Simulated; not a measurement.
# Na2N4P2Ag2Mg2As2, a composed functional: a self-consistent calculation at fixed positions

Program: an electronic-structure code (development build), plane waves with its own PAW datasets. The cell is a stack of two films. It was generated, and needn't be a real material.

## Input

Lengths are in Å, energies in eV and positions fractional. Keys for the starting density, mixing and convergence are left out.

```yaml
crystal:
  lattice:
    - [4.82711, 0.038036, 0.067586]
    - [-2.436407, -4.216621, -0.038845]
    - [0.160528, 0.014226, 11.390551]
  atoms:
    - { symbol: Na, position: [0.184368, 0.021103, 0.154647] }
    - { symbol: Na, position: [0.854237, 0.359307, 0.049716] }
    - { symbol: "N", position: [0.236492, 0.490771, 0.356912] }
    - { symbol: "N", position: [0.39853, 0.571434, 0.100893] }
    - { symbol: "N", position: [0.64246, 0.062928, 0.258887] }
    - { symbol: "N", position: [0.811556, 0.648367, 0.303287] }
    - { symbol: P, position: [0.844321, 0.345922, 0.358057] }
    - { symbol: P, position: [0.518468, 0.69157, 0.255441] }
    - { symbol: Ag, position: [0.549935, 0.049267, 0.56365] }
    - { symbol: Ag, position: [0.211928, 0.383387, 0.852211] }
    - { symbol: Mg, position: [0.875807, 0.707713, 0.491882] }
    - { symbol: Mg, position: [0.546048, 0.046166, 0.779736] }
    - { symbol: As, position: [0.21, 0.381675, 0.639027] }
    - { symbol: As, position: [0.880751, 0.711331, 0.920734] }
kpoints:
  mp_grid: { grid: [4, 4, 2], shift: [0.5, 0.0, 0.0] }
magnetization:
  spin_polarized: false
scf:
  occupations: { method: cold, width: 0.0986 }
  lower_state_search: "off"
hamiltonian:
  pseudopotentials: { kind: paw }
  xc: { exchange: rpbe, correlation: none }
basis:
  ecutwfc: 420
```

## Result

- Free energy: -34481.1813 eV per cell, -2462.9415 eV per atom (its zero depends on the PAW datasets)
- Energy extrapolated to zero smearing: -34481.1821 eV per cell
- Valence electrons: 136
- k-points at the start of the run: 16
- Spin: not polarised

Electrons near each atom are the smooth valence density's integral over a sphere (radii in Å: Na 1.40, N 1.02, P 1.39, Ag 1.40, Mg 1.40, As 1.40). The spheres may overlap, only waves up to 11 Å⁻¹ are summed, and the values aren't ionic charges.

| Atom | Electrons |
|---|---|
| Na 1 | 8.38 |
| Na 2 | 8.60 |
| N 3 | 5.25 |
| N 4 | 4.66 |
| N 5 | 5.35 |
| N 6 | 5.32 |
| P 7 | 6.69 |
| P 8 | 7.25 |
| Ag 9 | 18.09 |
| Ag 10 | 18.12 |
| Mg 11 | 9.03 |
| Mg 12 | 8.86 |
| As 13 | 13.96 |
| As 14 | 13.94 |

Long-wave Fourier components of the smooth valence density, as its integral over the cell times exp(-iG·r), in electrons:

| h k l | d, Å | Re | Im |
|---|---|---|---|
| 0 0 1 | 11.387 | -1.11 | 14.6 |
| 0 0 2 | 5.694 | 3.79 | 1.29 |
| 1 -1 0 | 4.208 | -5.37 | 8.64 |
| 0 1 0 | 4.197 | -9.54 | -9.03 |
| 1 0 0 | 4.160 | 1.22 | -3.47 |
| 1 -1 1 | 3.980 | -0.95 | -4.04 |
| 0 1 -1 | 3.941 | -25.7 | 3.79 |
| 1 0 1 | 3.937 | 28.6 | -7.76 |
| 0 1 1 | 3.936 | 1.23 | -1.08 |
| 1 -1 -1 | 3.914 | 24.7 | -2.80 |
| 1 0 -1 | 3.878 | 2.67 | -0.47 |
| 0 0 3 | 3.796 | -13.7 | 22.4 |
| 1 -1 2 | 3.426 | -1.99 | -4.61 |
| 1 0 2 | 3.396 | 2.63 | 30.7 |

This state isn't known to be the ground state.
